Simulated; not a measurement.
# BrNC7H4, PBE: a self-consistent calculation at fixed positions

Program: an electronic-structure code (development build), plane waves with its own PAW datasets. The cell is a slab in vacuum. It was generated, and needn't be a real material.

## Input

Lengths are in Å, energies in eV and positions fractional. Keys for the starting density, mixing and convergence are left out.

```yaml
crystal:
  lattice:
    - [4.274281, 0.0, 0.0]
    - [0.145336, -6.430917, 0.0]
    - [0.0, 0.0, 22.7930228]
  atoms:
    - { symbol: Br, position: [0.991832, 0.335304, 0.58827545] }
    - { symbol: "N", position: [0.188258, 0.606802, 0.39671286] }
    - { symbol: C, position: [0.788264, 0.137241, 0.53678454] }
    - { symbol: C, position: [0.712152, 0.943856, 0.55943453] }
    - { symbol: C, position: [0.715335, 0.19777, 0.47948069] }
    - { symbol: H, position: [0.772622, 0.895534, 0.60328714] }
    - { symbol: H, position: [0.772033, 0.34897, 0.4637445] }
    - { symbol: C, position: [0.549591, 0.810075, 0.52456906] }
    - { symbol: C, position: [0.551133, 0.061393, 0.4443503] }
    - { symbol: H, position: [0.483656, 0.649613, 0.54046921] }
    - { symbol: H, position: [0.482728, 0.105106, 0.39810289] }
    - { symbol: C, position: [0.482939, 0.862817, 0.46433977] }
    - { symbol: C, position: [0.315891, 0.721531, 0.42665789] }
kpoints:
  mp_grid: { grid: [4, 3, 1], shift: [0.0, 0.5, 0.0] }
magnetization:
  spin_polarized: false
scf:
  occupations: { method: fermi_dirac }
hamiltonian:
  pseudopotentials: { kind: paw }
  xc: pbe
basis:
  ecutwfc: 420
```

## Result

- Free energy: -4985.7668 eV per cell, -383.5205 eV per atom (its zero depends on the PAW datasets)
- Energy extrapolated to zero smearing: -4985.7668 eV per cell
- Valence electrons: 44
- k-points at the start of the run: 7
- Spin: not polarised

Electrons near each atom are the smooth valence density's integral over a sphere (radii in Å: Br 1.40, N 1.02, C 1.06, H 0.66). The spheres may overlap, only waves up to 11 Å⁻¹ are summed, and the values aren't ionic charges.

| Atom | Electrons |
|---|---|
| Br 1 | 6.15 |
| N 2 | 5.26 |
| C 3 | 4.47 |
| C 4 | 4.75 |
| C 5 | 4.72 |
| H 6 | 0.88 |
| H 7 | 0.89 |
| C 8 | 4.59 |
| C 9 | 4.65 |
| H 10 | 0.81 |
| H 11 | 0.82 |
| C 12 | 4.72 |
| C 13 | 4.94 |

Long-wave Fourier components of the smooth valence density, as its integral over the cell times exp(-iG·r), in electrons:

| h k l | d, Å | Re | Im |
|---|---|---|---|
| 0 0 1 | 22.793 | -39.8 | -0.94 |
| 0 0 2 | 11.396 | 28.8 | 1.48 |
| 0 0 3 | 7.598 | -14.8 | -1.39 |
| 0 1 0 | 6.431 | 6.69 | 1.13 |
| 0 1 1 | 6.189 | -2.83 | 0.22 |
| 0 1 -1 | 6.189 | -11.3 | -2.12 |
| 0 0 4 | 5.698 | 2.23 | 0.72 |
| 0 1 2 | 5.601 | 1.20 | -1.33 |
| 0 1 -2 | 5.601 | 14.7 | 2.21 |
| 0 1 3 | 4.909 | -1.88 | 1.76 |
| 0 1 -3 | 4.909 | -14.9 | -1.24 |
| 0 0 5 | 4.559 | 5.79 | 0.23 |
| 1 0 0 | 4.273 | -5.79 | 5.45 |
| 0 1 4 | 4.265 | 3.76 | -1.45 |

This state isn't known to be the ground state.
